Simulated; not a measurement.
# RuC2H6, r2SCAN: a self-consistent calculation at fixed positions

Program: an electronic-structure code (development build), plane waves with its own PAW datasets. The system is an isolated atom, molecule or cluster in a periodic box.

## Input

Lengths are in Å, energies in eV and positions fractional. Keys for the starting density, mixing and convergence are left out.

```yaml
crystal:
  lattice:
    - [10.604498, 0.0, 0.0]
    - [0.0, 12.941567, 0.0]
    - [0.0, 0.0, 13.022757]
  atoms:
    - { symbol: Ru, position: [0.474564351, 0.506207803, 0.49619497], spin: 2 }
    - { symbol: C, position: [0.448328476, 0.616215548, 0.382648403] }
    - { symbol: H, position: [0.393422608, 0.677624125, 0.414610916] }
    - { symbol: H, position: [0.53688959, 0.642013342, 0.358223815] }
    - { symbol: H, position: [0.394783803, 0.58204062, 0.320366044] }
    - { symbol: C, position: [0.506338225, 0.394781688, 0.60971885] }
    - { symbol: H, position: [0.463867658, 0.420482884, 0.679633956] }
    - { symbol: H, position: [0.460944778, 0.322375875, 0.58493345] }
    - { symbol: H, position: [0.606577392, 0.3819746, 0.620743411] }
kpoints:
  mp_grid: { grid: [1, 1, 1], shift: [0.0, 0.0, 0.0] }
magnetization:
  spin_polarized: true
scf:
  occupations: { method: fermi_dirac }
hamiltonian:
  pseudopotentials: { kind: paw }
  xc: r2scan
basis:
  ecutwfc: 500
```

## Result

- Free energy: -6484.8990 eV per cell, -720.5443 eV per atom (its zero depends on the PAW datasets)
- Energy extrapolated to zero smearing: -6484.8972 eV per cell
- Valence electrons: 30
- k-points at the start of the run: 1
- Spin: collinear
- Total spin moment of the cell: about 4.0 μB

Electrons near each atom are the smooth valence density's integral over a sphere (radii in Å: Ru 1.40, C 1.06, H 0.66). The spheres may overlap, only waves up to 11 Å⁻¹ are summed, and the values aren't ionic charges. The spin moments are the program's own, from other spheres that don't overlap.

| Atom | Electrons | Spin moment, μB |
|---|---|---|
| Ru 1 | 14.70 | 2.28 |
| C 2 | 4.57 | 0.00 |
| H 3 | 0.89 | 0.01 |
| H 4 | 0.92 | 0.01 |
| H 5 | 0.87 | 0.01 |
| C 6 | 4.50 | 0.00 |
| H 7 | 0.89 | 0.01 |
| H 8 | 0.85 | 0.01 |
| H 9 | 0.87 | 0.01 |

Long-wave Fourier components of the smooth valence density, as its integral over the cell times exp(-iG·r), in electrons:

| h k l | d, Å | Re | Im |
|---|---|---|---|
| 0 0 1 | 13.023 | -25.2 | -0.59 |
| 0 1 0 | 12.942 | -25.3 | 0.91 |
| 1 0 0 | 10.604 | -27.7 | -4.31 |
| 0 1 1 | 9.180 | 27.7 | -0.33 |
| 0 1 -1 | 9.180 | 15.6 | -0.97 |
| 1 0 1 | 8.223 | 21.6 | 3.89 |
| 1 0 -1 | 8.223 | 25.1 | 3.27 |
| 1 1 0 | 8.203 | 25.2 | 2.97 |
| 1 -1 0 | 8.203 | 21.7 | 4.20 |
| 1 1 1 | 6.941 | -25.6 | -3.51 |
| 1 1 -1 | 6.941 | -17.3 | -1.65 |
| 1 -1 1 | 6.941 | -12.2 | -2.79 |
| 1 -1 -1 | 6.941 | -25.6 | -4.15 |
| 0 0 2 | 6.511 | 14.6 | 0.69 |

This state isn't known to be the ground state.
